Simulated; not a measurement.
# Zr2Fe2Cl12, a composed functional +U: a self-consistent calculation at fixed positions

Program: an electronic-structure code (development build), plane waves with its own PAW datasets. The cell is strained, with displaced atoms. It was generated, and needn't be a real material.

## Input

Lengths are in Å, energies in eV and positions fractional. Keys for the starting density, mixing and convergence are left out.

```yaml
crystal:
  lattice:
    - [3.052775, 5.28755, -3.0e-06]
    - [-3.052732, 5.287525, 2.4e-05]
    - [-5.1e-05, 2.3e-05, 11.453141]
  atoms:
    - { symbol: Zr, position: [0.680702, 0.641351, 0.741433] }
    - { symbol: Zr, position: [0.300296, 0.365247, 0.243075] }
    - { symbol: Fe, position: [0.968344, 0.028179, 0.736256] }
    - { symbol: Fe, position: [0.051627, 0.970204, 0.218022] }
    - { symbol: Cl, position: [0.31438, 0.021001, 0.630495] }
    - { symbol: Cl, position: [0.643168, 0.318348, 0.626869] }
    - { symbol: Cl, position: [0.935199, 0.727376, 0.64493] }
    - { symbol: Cl, position: [0.696136, 0.946901, 0.860358] }
    - { symbol: Cl, position: [0.003068, 0.336554, 0.890721] }
    - { symbol: Cl, position: [0.330755, 0.750617, 0.876042] }
    - { symbol: Cl, position: [0.685967, 0.993888, 0.369524] }
    - { symbol: Cl, position: [0.335853, 0.7021, 0.345472] }
    - { symbol: Cl, position: [0.078703, 0.252564, 0.384147] }
    - { symbol: Cl, position: [0.33852, 0.968477, 0.124442] }
    - { symbol: Cl, position: [0.019046, 0.707884, 0.129319] }
    - { symbol: Cl, position: [0.667931, 0.339375, 0.135362] }
kpoints:
  mp_grid: { grid: [4, 4, 2], shift: [0.0, 0.0, 0.0] }
magnetization:
  spin_polarized: false
scf:
  occupations: { method: fermi_dirac }
  lower_state_search: "off"
hamiltonian:
  pseudopotentials: { kind: paw }
  xc: { exchange: { rpw86: 0.72, rpbe: 0.28 }, correlation: pbesol }
  hubbard:
    projectors: all-electron-ortho-atomic
    sites: [{ species: Fe, l: d, u_eff: 5.09 }]
basis:
  ecutwfc: 420
```

## Result

- Free energy: -30600.1742 eV per cell, -1912.5109 eV per atom (its zero depends on the PAW datasets)
- Energy extrapolated to zero smearing: -30600.1742 eV per cell
- Valence electrons: 140
- k-points at the start of the run: 20
- Spin: not polarised

Electrons near each atom are the smooth valence density's integral over a sphere (radii in Å: Zr 1.40, Fe 1.40, Cl 1.28). The spheres may overlap, only waves up to 11 Å⁻¹ are summed, and the values aren't ionic charges.

| Atom | Electrons |
|---|---|
| Zr 1 | 10.25 |
| Zr 2 | 9.96 |
| Fe 3 | 15.54 |
| Fe 4 | 16.26 |
| Cl 5 | 6.25 |
| Cl 6 | 6.30 |
| Cl 7 | 6.48 |
| Cl 8 | 6.34 |
| Cl 9 | 6.20 |
| Cl 10 | 6.27 |
| Cl 11 | 6.19 |
| Cl 12 | 6.32 |
| Cl 13 | 6.25 |
| Cl 14 | 6.40 |
| Cl 15 | 6.53 |
| Cl 16 | 6.26 |

Eigenvalues of the Hubbard occupation matrices (for one spin):

- Fe 3 3d: 0.17 0.18 0.98 0.99 0.99
- Fe 4 3d: 0.20 0.23 0.97 0.98 0.99

Long-wave Fourier components of the smooth valence density, as its integral over the cell times exp(-iG·r), in electrons:

| h k l | d, Å | Re | Im |
|---|---|---|---|
| 0 0 1 | 11.453 | 2.94 | -0.17 |
| 0 0 2 | 5.727 | -50.4 | -9.95 |
| 1 0 0 | 5.287 | 20.4 | -3.15 |
| 1 1 0 | 5.287 | 20.6 | -4.89 |
| 0 1 0 | 5.287 | 25.8 | 4.46 |
| 1 0 -1 | 4.801 | 29.1 | -3.07 |
| 1 1 1 | 4.801 | 15.5 | -5.91 |
| 0 1 1 | 4.801 | -9.37 | 5.57 |
| 1 0 1 | 4.801 | -23.5 | -1.76 |
| 1 1 -1 | 4.801 | -9.97 | 1.64 |
| 0 1 -1 | 4.801 | 7.70 | 3.17 |
| 1 0 -2 | 3.885 | -17.2 | 5.65 |
| 1 1 2 | 3.885 | -15.4 | -11.2 |
| 0 1 2 | 3.885 | -15.4 | -8.07 |

This state isn't known to be the ground state.
